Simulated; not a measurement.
# ZnI2, PBE: a self-consistent calculation at fixed positions

Program: an electronic-structure code (development build), plane waves with its own PAW datasets. The cell is strained, with displaced atoms. It was generated, and needn't be a real material.

## Input

Lengths are in Å, energies in eV and positions fractional. Keys for the starting density, mixing and convergence are left out.

```yaml
crystal:
  lattice:
    - [4.363446, -0.02271, 0.050392]
    - [-2.20139, 3.718219, -0.007243]
    - [-2.103304, 1.281934, 7.292504]
  atoms:
    - { symbol: Zn, position: [0.971189, 0.963319, 0.024796] }
    - { symbol: I, position: [0.232715, 0.713579, 0.776643] }
    - { symbol: I, position: [0.709946, 0.257842, 0.244014] }
kpoints:
  mp_grid: { grid: [5, 5, 3], shift: [0.0, 0.5, 0.5] }
magnetization:
  spin_polarized: false
scf:
  occupations: { method: gaussian, width: 0.0185 }
  lower_state_search: "off"
hamiltonian:
  pseudopotentials: { kind: paw }
  xc: pbe
basis:
  ecutwfc: 420
```

## Result

- Free energy: -18346.0707 eV per cell, -6115.3569 eV per atom (its zero depends on the PAW datasets)
- Energy extrapolated to zero smearing: -18346.0707 eV per cell
- Valence electrons: 46
- k-points at the start of the run: 38
- Spin: not polarised

Electrons near each atom are the smooth valence density's integral over a sphere (radii in Å: Zn 1.40, I 1.40). The spheres may overlap, only waves up to 11 Å⁻¹ are summed, and the values aren't ionic charges.

| Atom | Electrons |
|---|---|
| Zn 1 | 10.77 |
| I 2 | 15.03 |
| I 3 | 15.04 |

Long-wave Fourier components of the smooth valence density, as the integral over the cell of the density times exp(-iG·r), in electrons:

| h k l | d, Å | Re | Im |
|---|---|---|---|
| 0 0 1 | 7.310 | 14.0 | -1.87 |
| 1 -1 -1 | 3.713 | 11.7 | 1.38 |
| 1 0 0 | 3.704 | 7.39 | 1.35 |
| 0 0 2 | 3.655 | -14.0 | 0.15 |
| 0 1 0 | 3.649 | 5.64 | 1.80 |
| 1 -1 0 | 3.588 | -13.5 | -2.51 |
| 0 1 1 | 3.522 | -13.9 | 0.12 |
| 1 0 -1 | 3.515 | -13.7 | -2.56 |
| 1 0 1 | 3.127 | 29.0 | 2.57 |
| 1 -1 -2 | 3.089 | 28.4 | 6.72 |
| 0 1 -1 | 3.057 | 27.5 | 6.26 |
| 1 -1 1 | 2.884 | 1.91 | -1.83 |
| 0 1 2 | 2.845 | 6.77 | -0.60 |
| 1 0 -2 | 2.812 | 4.61 | 3.02 |

This state isn't known to be the ground state.
